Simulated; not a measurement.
# Sn2S6Li4, r2SCAN: a self-consistent calculation at fixed positions

Program: an electronic-structure code (development build), plane waves with its own PAW datasets. The cell is a known structure type with other elements put in, at an estimated volume, with no exact symmetry. It was generated, and needn't be a real material.

## Input

Lengths are in Å, energies in eV and positions fractional. Keys for the starting density, mixing and convergence are left out.

```yaml
crystal:
  lattice:
    - [-0.03162842, 6.94584003, 0.0844158]
    - [5.98706988, -3.50037236, -0.04673922]
    - [3.81664045, -0.09548777, -6.36151449]
  atoms:
    - { symbol: Sn, position: [0.18366, 0.509876, 0.824234] }
    - { symbol: Sn, position: [0.305731, 0.465045, 0.343977] }
    - { symbol: S, position: [0.173293, 0.204417, 0.750174] }
    - { symbol: S, position: [0.028031, 0.216743, 0.230076] }
    - { symbol: S, position: [0.534218, 0.86016, 0.694759] }
    - { symbol: S, position: [0.339598, 0.900021, 0.216048] }
    - { symbol: S, position: [0.866201, 0.547415, 0.733774] }
    - { symbol: S, position: [0.717865, 0.55705, 0.236209] }
    - { symbol: Li, position: [0.507546, 0.126541, 0.826531] }
    - { symbol: Li, position: [0.613549, 0.103728, 0.334028] }
    - { symbol: Li, position: [0.795785, 0.756011, 0.901455] }
    - { symbol: Li, position: [0.975128, 0.783605, 0.369683] }
kpoints:
  mp_grid: { grid: [3, 4, 3], shift: [0.5, 0.5, 0.5] }
magnetization:
  spin_polarized: false
scf:
  occupations: { method: cold, width: 0.1145 }
  lower_state_search: "off"
hamiltonian:
  pseudopotentials: { kind: paw }
  xc: r2scan
basis:
  ecutwfc: 500
```

## Result

- Free energy: -18343.7872 eV per cell, -1528.6489 eV per atom (its zero depends on the PAW datasets)
- Energy extrapolated to zero smearing: -18343.7872 eV per cell
- Valence electrons: 76
- k-points at the start of the run: 18
- Spin: not polarised

Electrons near each atom are the smooth valence density's integral over a sphere (radii in Å: Sn 1.40, S 1.32, Li 1.40). The spheres may overlap, only waves up to 11 Å⁻¹ are summed, and the values aren't ionic charges.

| Atom | Electrons |
|---|---|
| Sn 1 | 12.48 |
| Sn 2 | 12.17 |
| S 3 | 5.36 |
| S 4 | 5.41 |
| S 5 | 5.53 |
| S 6 | 5.31 |
| S 7 | 5.37 |
| S 8 | 5.30 |
| Li 9 | 2.66 |
| Li 10 | 3.04 |
| Li 11 | 3.01 |
| Li 12 | 3.08 |

Long-wave Fourier components of the smooth valence density, as its integral over the cell times exp(-iG·r), in electrons:

| h k l | d, Å | Re | Im |
|---|---|---|---|
| 0 0 1 | 6.357 | -1.15 | 0.23 |
| 1 0 0 | 5.759 | 1.39 | -16.6 |
| 1 -1 0 | 5.734 | 0.15 | 14.8 |
| 0 1 1 | 5.656 | -1.96 | -1.37 |
| 0 1 0 | 5.118 | -17.6 | 0.39 |
| 1 -1 -1 | 5.115 | -0.70 | 6.01 |
| 1 0 1 | 4.989 | 4.17 | 6.05 |
| 1 0 -1 | 3.790 | 3.18 | -3.49 |
| 1 -1 1 | 3.724 | -5.15 | -7.91 |
| 0 1 2 | 3.680 | 9.92 | -11.5 |
| 2 -1 0 | 3.472 | 25.1 | -0.79 |
| 1 -2 -1 | 3.467 | 7.57 | -24.2 |
| 1 1 1 | 3.438 | -5.37 | -15.9 |
| 0 1 -1 | 3.252 | 2.30 | 2.22 |

This state isn't known to be the ground state.
